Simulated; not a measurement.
# Os2B4, PBEsol with spin-orbit coupling: a self-consistent calculation at fixed positions

Program: an electronic-structure code (development build), plane waves with its own PAW datasets. The cell is strained, with displaced atoms. It was generated, and needn't be a real material.

## Input

Lengths are in Å, energies in eV and positions fractional. Keys for the starting density, mixing and convergence are left out.

```yaml
crystal:
  lattice:
    - [4.556951, 0.134504, 0.058351]
    - [0.082471, 2.793892, -0.05608]
    - [0.050777, -0.07959, 4.039413]
  atoms:
    - { symbol: Os, position: [0.976322, 0.03446, 0.121575], spin: 2, spin_axis: [0.01257, -0.0197, 0.99973] }
    - { symbol: Os, position: [0.527495, 0.522939, 0.921284], spin: 2, spin_axis: [0.01257, -0.0197, 0.99973] }
    - { symbol: B, position: [0.796631, 0.048134, 0.672205] }
    - { symbol: B, position: [0.214927, 0.992724, 0.618091] }
    - { symbol: B, position: [0.294054, 0.507365, 0.377849] }
    - { symbol: B, position: [0.675005, 0.49843, 0.371133] }
kpoints:
  mp_grid: { grid: [4, 6, 5], shift: [0.5, 0.5, 0.5] }
magnetization:
  noncollinear: true
  spin_orbit: true
scf:
  occupations: { method: fermi_dirac, width: 0.1083 }
hamiltonian:
  pseudopotentials: { kind: paw_fr }
  xc: pbesol
basis:
  ecutwfc: 420
```

## Result

- Free energy: -23169.0246 eV per cell, -3861.5041 eV per atom (its zero depends on the PAW datasets)
- Energy extrapolated to zero smearing: -23168.9986 eV per cell
- Valence electrons: 44
- k-points at the start of the run: 120
- Spin: spinor wavefunctions, with every site's spin moment under 0.01 μB

Electrons near each atom are the smooth valence density's integral over a sphere (radii in Å: Os 1.40, B 1.15). The spheres may overlap, only waves up to 11 Å⁻¹ are summed, and the values aren't ionic charges.

| Atom | Electrons |
|---|---|
| Os 1 | 15.65 |
| Os 2 | 15.81 |
| B 3 | 3.65 |
| B 4 | 3.37 |
| B 5 | 3.64 |
| B 6 | 3.72 |

Long-wave Fourier components of the smooth valence density, as the integral over the cell of the density times exp(-iG·r), in electrons:

| h k l | d, Å | Re | Im |
|---|---|---|---|
| 1 0 0 | 4.550 | -0.42 | 3.75 |
| 0 0 1 | 4.036 | 13.3 | -2.25 |
| 1 0 1 | 3.061 | -1.24 | -6.28 |
| 1 0 -1 | 2.979 | -0.97 | 12.0 |
| 0 1 0 | 2.788 | -0.24 | -0.90 |
| 1 1 0 | 2.443 | 15.4 | -2.74 |
| 0 1 -1 | 2.339 | 0.33 | 4.91 |
| 1 -1 0 | 2.317 | 13.3 | 2.24 |
| 2 0 0 | 2.275 | 9.48 | -0.42 |
| 0 1 1 | 2.252 | -2.01 | -5.02 |
| 1 1 -1 | 2.110 | 7.57 | -0.37 |
| 1 1 1 | 2.071 | 8.28 | -2.86 |
| 1 -1 1 | 2.052 | 9.30 | 0.16 |
| 0 0 2 | 2.018 | 2.64 | -0.64 |

This state isn't known to be the ground state.
